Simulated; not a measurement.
# C2OGeI5H, r2SCAN: a self-consistent calculation at fixed positions

Program: an electronic-structure code (development build), plane waves with its own PAW datasets. The system is an isolated atom, molecule or cluster in a periodic box.

## Input

Lengths are in Å, energies in eV and positions fractional. Keys for the starting density, mixing and convergence are left out.

```yaml
crystal:
  lattice:
    - [14.187487, 0.0, 0.0]
    - [0.0, 14.792775, 0.0]
    - [0.0, 0.0, 13.833975]
  atoms:
    - { symbol: C, position: [0.516684352, 0.614699351, 0.502939882] }
    - { symbol: O, position: [0.525314631, 0.614395191, 0.60487927] }
    - { symbol: C, position: [0.455302141, 0.545585462, 0.458363371] }
    - { symbol: Ge, position: [0.457297104, 0.438178652, 0.500942985] }
    - { symbol: I, position: [0.662857685, 0.584695713, 0.443378955] }
    - { symbol: H, position: [0.509942188, 0.676652818, 0.480823658] }
    - { symbol: I, position: [0.41271521, 0.671833289, 0.654242394] }
    - { symbol: I, position: [0.364785708, 0.58765077, 0.345757606] }
    - { symbol: I, position: [0.561370648, 0.381754453, 0.632603857] }
    - { symbol: I, position: [0.337142315, 0.323347182, 0.418647579] }
kpoints:
  mp_grid: { grid: [1, 1, 1], shift: [0.0, 0.0, 0.0] }
magnetization:
  spin_polarized: false
scf:
  occupations: { method: methfessel_paxton, width: 0.0561 }
  lower_state_search: "off"
hamiltonian:
  pseudopotentials: { kind: paw }
  xc: r2scan
basis:
  ecutwfc: 500
```

## Result

- Free energy: -43024.8462 eV per cell, -4302.4846 eV per atom (its zero depends on the PAW datasets)
- Energy extrapolated to zero smearing: -43024.8462 eV per cell
- Valence electrons: 114
- k-points at the start of the run: 1
- Spin: not polarised

Electrons near each atom are the smooth valence density's integral over a sphere (radii in Å: C 1.06, O 0.95, Ge 1.40, I 1.40, H 0.66). The spheres may overlap, only waves up to 11 Å⁻¹ are summed, and the values aren't ionic charges.

| Atom | Electrons |
|---|---|
| C 1 | 4.70 |
| O 2 | 5.85 |
| C 3 | 4.28 |
| Ge 4 | 13.38 |
| I 5 | 15.09 |
| H 6 | 1.06 |
| I 7 | 15.18 |
| I 8 | 15.11 |
| I 9 | 15.07 |
| I 10 | 15.03 |

Long-wave Fourier components of the smooth valence density, as its integral over the cell times exp(-iG·r), in electrons:

| h k l | d, Å | Re | Im |
|---|---|---|---|
| 0 1 0 | 14.793 | -80.0 | 8.92 |
| 1 0 0 | 14.188 | -85.2 | -18.0 |
| 0 0 1 | 13.834 | -86.6 | 0.98 |
| 1 1 0 | 10.239 | 56.9 | -0.28 |
| 1 -1 0 | 10.239 | 64.1 | 14.9 |
| 0 1 1 | 10.104 | 59.0 | -0.09 |
| 0 1 -1 | 10.104 | 64.8 | -5.75 |
| 1 0 1 | 9.905 | 54.2 | 0.84 |
| 1 0 -1 | 9.905 | 74.7 | 19.1 |
| 1 1 1 | 8.230 | -28.6 | 15.2 |
| 1 1 -1 | 8.230 | -48.5 | -14.5 |
| 1 -1 1 | 8.230 | -49.6 | -13.7 |
| 1 -1 -1 | 8.230 | -61.1 | 2.54 |
| 0 2 0 | 7.396 | 10.9 | -15.3 |

This state isn't known to be the ground state.
